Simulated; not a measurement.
# PbIrCs4Cl12Na2, a composed functional: a self-consistent calculation at fixed positions

Program: an electronic-structure code (development build), plane waves with its own PAW datasets. The cell is a crystal's, with a point defect. It was generated, and needn't be a real material.

## Input

Lengths are in Å, energies in eV and positions fractional. Keys for the starting density, mixing and convergence are left out.

```yaml
crystal:
  lattice:
    - [-5.084958, 10.15565, 5.132115]
    - [4.959891, -0.013621, 5.034291]
    - [5.015488, 5.077699, -0.069218]
  atoms:
    - { symbol: Pb, position: [0.249648, 0.780588, 0.479637] }
    - { symbol: Ir, position: [0.758671, 0.23773, 0.504698] }
    - { symbol: Cs, position: [0.117771, 0.375002, 0.266807] }
    - { symbol: Cs, position: [0.618166, 0.852105, 0.279694] }
    - { symbol: Cs, position: [0.373561, 0.094914, 0.777736] }
    - { symbol: Cs, position: [0.866887, 0.623822, 0.764156] }
    - { symbol: Cl, position: [0.37411, 0.614284, 0.266019] }
    - { symbol: Cl, position: [0.868109, 0.13938, 0.252923] }
    - { symbol: Cl, position: [0.122077, 0.876019, 0.252002] }
    - { symbol: Cl, position: [0.634428, 0.363163, 0.258405] }
    - { symbol: Cl, position: [0.129565, 0.866167, 0.761153] }
    - { symbol: Cl, position: [0.632807, 0.360903, 0.730106] }
    - { symbol: Cl, position: [0.351493, 0.620534, 0.759961] }
    - { symbol: Cl, position: [0.867088, 0.138841, 0.714089] }
    - { symbol: Cl, position: [0.133486, 0.407725, 0.727614] }
    - { symbol: Cl, position: [0.632368, 0.909332, 0.714295] }
    - { symbol: Cl, position: [0.366055, 0.103915, 0.246637] }
    - { symbol: Cl, position: [0.868908, 0.586976, 0.275739] }
    - { symbol: Na, position: [0.004337, 0.99567, 0.004285] }
    - { symbol: Na, position: [0.501465, 0.491885, 0.999874] }
kpoints:
  mp_grid: { grid: [2, 3, 3], shift: [0.0, 0.0, 0.5] }
magnetization:
  spin_polarized: false
scf:
  occupations: { method: gaussian, width: 0.0139 }
  lower_state_search: "off"
hamiltonian:
  pseudopotentials: { kind: paw }
  xc: { exchange: { rpbe: 0.4, pbe: 0.6 }, correlation: pbe }
total_charge: 1
basis:
  ecutwfc: 420
```

## Result

- Free energy: -62529.4889 eV per cell, -3126.4744 eV per atom (its zero depends on the PAW datasets)
- Energy extrapolated to zero smearing: -62529.4880 eV per cell
- Valence electrons: 168
- k-points at the start of the run: 10
- Spin: not polarised

Electrons near each atom are the smooth valence density's integral over a sphere (radii in Å: Pb 1.40, Ir 1.40, Cs 1.40, Cl 1.28, Na 1.40). The spheres may overlap, only waves up to 11 Å⁻¹ are summed, and the values aren't ionic charges.

| Atom | Electrons |
|---|---|
| Pb 1 | 12.22 |
| Ir 2 | 16.15 |
| Cs 3 | 6.70 |
| Cs 4 | 6.70 |
| Cs 5 | 6.70 |
| Cs 6 | 6.70 |
| Cl 7 | 6.25 |
| Cl 8 | 6.30 |
| Cl 9 | 6.28 |
| Cl 10 | 6.23 |
| Cl 11 | 6.28 |
| Cl 12 | 6.27 |
| Cl 13 | 6.27 |
| Cl 14 | 6.41 |
| Cl 15 | 6.25 |
| Cl 16 | 6.30 |
| Cl 17 | 6.36 |
| Cl 18 | 6.29 |
| Na 19 | 8.38 |
| Na 20 | 8.32 |

Long-wave Fourier components of the smooth valence density, as its integral over the cell times exp(-iG·r), in electrons:

| h k l | d, Å | Re | Im |
|---|---|---|---|
| 1 0 0 | 11.776 | 1.53 | 3.40 |
| 1 0 1 | 6.140 | -2.32 | -7.40 |
| 0 1 0 | 6.100 | 2.22 | -4.05 |
| 0 1 1 | 6.024 | -1.85 | 4.83 |
| 0 0 1 | 5.898 | -15.3 | -1.47 |
| 2 0 0 | 5.888 | -16.0 | 0.62 |
| 1 -1 0 | 5.812 | -17.4 | -1.11 |
| 1 1 1 | 5.791 | -15.4 | 0.45 |
| 1 1 0 | 5.092 | 39.2 | -2.52 |
| 2 0 1 | 5.081 | 38.6 | -1.53 |
| 1 -1 -1 | 5.018 | 38.4 | -3.75 |
| 1 0 -1 | 4.694 | 0.10 | -6.47 |
| 2 1 1 | 4.637 | 1.17 | -4.00 |
| 2 -1 0 | 4.625 | -3.85 | -3.90 |

This state isn't known to be the ground state.
